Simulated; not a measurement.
# H8Rh2Mg4, PBE: a self-consistent calculation at fixed positions

Program: an electronic-structure code (development build), plane waves with its own PAW datasets. The cell is a slab in vacuum. It was generated, and needn't be a real material.

## Input

Lengths are in Å, energies in eV and positions fractional. Keys for the starting density, mixing and convergence are left out.

```yaml
crystal:
  lattice:
    - [4.67329, 0.0, 0.0]
    - [0.107633, -5.286837, 0.0]
    - [0.0, 0.0, 16.182825]
  atoms:
    - { symbol: H, position: [0.533033, 0.747433, 0.077672] }
    - { symbol: H, position: [0.014702, 0.392694, 0.249377] }
    - { symbol: H, position: [0.479258, 0.446355, 0.248507] }
    - { symbol: H, position: [0.983723, 0.782115, 0.065395] }
    - { symbol: Rh, position: [0.767561, 0.919155, 0.118215] }
    - { symbol: Rh, position: [0.240617, 0.226372, 0.200802] }
    - { symbol: H, position: [0.766481, 0.165319, 0.04457] }
    - { symbol: H, position: [0.234066, 0.03796, 0.26268] }
    - { symbol: H, position: [0.239896, 0.42425, 0.115498] }
    - { symbol: H, position: [0.76137, 0.757964, 0.194918] }
    - { symbol: Mg, position: [0.761919, 0.46898, 0.125382] }
    - { symbol: Mg, position: [0.253131, 0.739236, 0.172571] }
    - { symbol: Mg, position: [0.25827, 0.081231, 0.046245] }
    - { symbol: Mg, position: [0.734557, 0.095508, 0.274521] }
kpoints:
  mp_grid: { grid: [4, 4, 1], shift: [0.5, 0.5, 0.0] }
magnetization:
  spin_polarized: false
scf:
  occupations: { method: fermi_dirac }
  lower_state_search: "off"
hamiltonian:
  pseudopotentials: { kind: paw }
  xc: pbe
basis:
  ecutwfc: 420
```

## Result

- Free energy: -20628.2023 eV per cell, -1473.4430 eV per atom (its zero depends on the PAW datasets)
- Energy extrapolated to zero smearing: -20628.1322 eV per cell
- Valence electrons: 82
- k-points at the start of the run: 8
- Spin: not polarised

Electrons near each atom are the smooth valence density's integral over a sphere (radii in Å: H 0.66, Rh 1.40, Mg 1.40). The spheres may overlap, only waves up to 11 Å⁻¹ are summed, and the values aren't ionic charges.

| Atom | Electrons |
|---|---|
| H 1 | 0.76 |
| H 2 | 0.72 |
| H 3 | 0.63 |
| H 4 | 0.79 |
| Rh 5 | 17.13 |
| Rh 6 | 16.98 |
| H 7 | 0.66 |
| H 8 | 0.86 |
| H 9 | 0.71 |
| H 10 | 0.80 |
| Mg 11 | 9.28 |
| Mg 12 | 9.32 |
| Mg 13 | 8.99 |
| Mg 14 | 8.93 |

Long-wave Fourier components of the smooth valence density, as its integral over the cell times exp(-iG·r), in electrons:

| h k l | d, Å | Re | Im |
|---|---|---|---|
| 0 0 1 | 16.183 | 40.5 | -61.1 |
| 0 0 2 | 8.091 | -19.5 | -47.9 |
| 0 0 3 | 5.394 | -26.3 | -6.83 |
| 0 1 0 | 5.287 | 19.6 | -8.98 |
| 0 1 1 | 5.026 | 1.34 | -10.9 |
| 0 1 -1 | 5.026 | 18.0 | 13.4 |
| 1 0 0 | 4.672 | 1.90 | -0.09 |
| 1 0 1 | 4.489 | 1.49 | -1.72 |
| 1 0 -1 | 4.489 | 1.76 | 0.95 |
| 0 1 2 | 4.426 | 4.42 | 2.79 |
| 0 1 -2 | 4.426 | -4.03 | 15.0 |
| 1 0 2 | 4.046 | 0.53 | 0.79 |
| 1 0 -2 | 4.046 | -0.46 | 5.64 |
| 0 0 4 | 4.046 | -8.18 | 3.92 |

This state isn't known to be the ground state.
